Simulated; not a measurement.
# Cd3Bi3S6, LDA with spin-orbit coupling: a self-consistent calculation at fixed positions

Program: an electronic-structure code (development build), plane waves with its own PAW datasets. The cell is a known structure type with other elements put in, then strained and with its atoms displaced. It was generated, and needn't be a real material.

## Input

Lengths are in Å, energies in eV and positions fractional. Keys for the starting density, mixing and convergence are left out.

```yaml
crystal:
  lattice:
    - [2.159144, 3.605921, -0.063614]
    - [-2.141379, 3.595664, -0.03251]
    - [-0.145661, -0.259898, 19.442214]
  atoms:
    - { symbol: Cd, position: [0.968865, 0.030601, 0.999044] }
    - { symbol: Cd, position: [0.346933, 0.309169, 0.664947] }
    - { symbol: Cd, position: [0.655015, 0.720149, 0.331471] }
    - { symbol: Bi, position: [0.005593, 0.98198, 0.502576] }
    - { symbol: Bi, position: [0.377188, 0.365535, 0.169392] }
    - { symbol: Bi, position: [0.706604, 0.618591, 0.835831] }
    - { symbol: S, position: [0.007369, 0.991555, 0.254334] }
    - { symbol: S, position: [0.974035, 0.026155, 0.756179] }
    - { symbol: S, position: [0.33422, 0.332167, 0.929182] }
    - { symbol: S, position: [0.667267, 0.70509, 0.077205] }
    - { symbol: S, position: [0.354499, 0.309495, 0.405051] }
    - { symbol: S, position: [0.63889, 0.660189, 0.593005] }
kpoints:
  mp_grid: { grid: [5, 5, 1], shift: [0.0, 0.5, 0.0] }
magnetization:
  noncollinear: true
  spin_orbit: true
scf:
  occupations: { method: fermi_dirac }
hamiltonian:
  pseudopotentials: { kind: paw_fr }
  xc: lda
basis:
  ecutwfc: 420
```

## Result

- Free energy: -65958.4063 eV per cell, -5496.5339 eV per atom (its zero depends on the PAW datasets)
- Energy extrapolated to zero smearing: -65958.2778 eV per cell
- Valence electrons: 141
- k-points at the start of the run: 13
- Spin: spinor wavefunctions, with every site's spin moment under 0.01 μB

Electrons near each atom are the smooth valence density's integral over a sphere (radii in Å: Cd 1.40, Bi 1.40, S 1.32). The spheres may overlap, only waves up to 11 Å⁻¹ are summed, and the values aren't ionic charges.

| Atom | Electrons |
|---|---|
| Cd 1 | 18.58 |
| Cd 2 | 18.57 |
| Cd 3 | 18.60 |
| Bi 4 | 12.68 |
| Bi 5 | 12.68 |
| Bi 6 | 12.71 |
| S 7 | 5.16 |
| S 8 | 5.14 |
| S 9 | 5.16 |
| S 10 | 5.12 |
| S 11 | 5.13 |
| S 12 | 5.14 |

Long-wave Fourier components of the smooth valence density, as its integral over the cell times exp(-iG·r), in electrons:

| h k l | d, Å | Re | Im |
|---|---|---|---|
| 0 0 1 | 19.436 | 0.80 | -0.38 |
| 0 0 2 | 9.718 | -0.26 | 0.34 |
| 0 0 3 | 6.479 | 19.8 | 3.33 |
| 0 0 4 | 4.859 | 0.05 | -1.43 |
| 0 0 5 | 3.887 | 2.43 | 0.25 |
| 1 0 0 | 3.699 | -3.16 | 5.53 |
| 0 1 0 | 3.684 | 3.79 | -2.09 |
| 1 0 -1 | 3.652 | 2.91 | 1.09 |
| 0 1 -1 | 3.621 | -10.2 | -0.60 |
| 0 1 1 | 3.619 | 16.6 | -6.80 |
| 1 0 1 | 3.616 | 16.6 | 8.72 |
| 1 1 0 | 3.600 | 0.59 | 3.84 |
| 1 1 -1 | 3.557 | 14.9 | -0.64 |
| 1 1 1 | 3.523 | 7.67 | -0.95 |

This state isn't known to be the ground state.
